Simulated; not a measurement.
# Pt3La3Mg3, a composed functional: a self-consistent calculation at fixed positions

Program: an electronic-structure code (development build), plane waves with its own PAW datasets. The cell is a known structure type with other elements put in, at an estimated volume. It was generated, and needn't be a real material.

## Input

Lengths are in Å, energies in eV and positions fractional. Keys for the starting density, mixing and convergence are left out.

```yaml
crystal:
  lattice:
    - [7.590493, 0.0, 0.0]
    - [-3.795246, 6.573565, 0.0]
    - [0.0, 0.0, 4.160284]
  atoms:
    - { symbol: Pt, position: [0.0, 0.0, 0.0] }
    - { symbol: La, position: [0.41444, 0.0, 0.0] }
    - { symbol: La, position: [0.58556, 0.58556, 0.0] }
    - { symbol: La, position: [0.0, 0.41444, 0.0] }
    - { symbol: Mg, position: [0.7612, 0.0, 0.5] }
    - { symbol: Mg, position: [0.2388, 0.2388, 0.5] }
    - { symbol: Mg, position: [0.0, 0.7612, 0.5] }
    - { symbol: Pt, position: [0.6667, 0.3333, 0.5] }
    - { symbol: Pt, position: [0.3333, 0.6667, 0.5] }
kpoints:
  mp_grid: { grid: [3, 3, 4], shift: [0.0, 0.0, 0.0] }
magnetization:
  spin_polarized: false
scf:
  occupations: { method: fermi_dirac }
  lower_state_search: "off"
hamiltonian:
  pseudopotentials: { kind: paw }
  xc: { exchange: { b88: 0.34, pbe: 0.66 }, correlation: lyp }
basis:
  ecutwfc: 420
```

## Result

- Free energy: -62111.0515 eV per cell, -6901.2279 eV per atom (its zero depends on the PAW datasets)
- Energy extrapolated to zero smearing: -62110.9451 eV per cell
- Valence electrons: 117
- k-points at the start of the run: 12
- Spin: not polarised

Electrons near each atom are the smooth valence density's integral over a sphere (radii in Å: Pt 1.40, La 1.40, Mg 1.40). The spheres may overlap, only waves up to 11 Å⁻¹ are summed, and the values aren't ionic charges.

| Atom | Electrons |
|---|---|
| Pt 1 | 17.07 |
| La 2 | 8.27 |
| La 3 | 8.27 |
| La 4 | 8.27 |
| Mg 5 | 9.08 |
| Mg 6 | 9.09 |
| Mg 7 | 9.08 |
| Pt 8 | 17.05 |
| Pt 9 | 17.05 |

Long-wave Fourier components of the smooth valence density, as the integral over the cell of the density times exp(-iG·r), in electrons:

| h k l | d, Å | Re | Im |
|---|---|---|---|
| 1 0 0 | 6.574 | 4.21 | 0.00 |
| 0 1 0 | 6.574 | 4.21 | 0.00 |
| 1 -1 0 | 6.574 | 4.20 | 0.00 |
| 0 0 1 | 4.160 | -19.5 | 0.00 |
| 1 1 0 | 3.795 | 25.6 | 3.86 |
| 2 -1 0 | 3.795 | 25.6 | -3.86 |
| 1 -2 0 | 3.795 | 25.6 | 3.86 |
| 0 1 1 | 3.515 | 12.6 | 0.00 |
| 0 1 -1 | 3.515 | 12.6 | 0.00 |
| 1 0 1 | 3.515 | 12.6 | 0.00 |
| 1 0 -1 | 3.515 | 12.6 | 0.00 |
| 1 -1 1 | 3.515 | 12.6 | 0.00 |
| 1 -1 -1 | 3.515 | 12.6 | 0.00 |
| 2 0 0 | 3.287 | 1.81 | 0.00 |

This state isn't known to be the ground state.
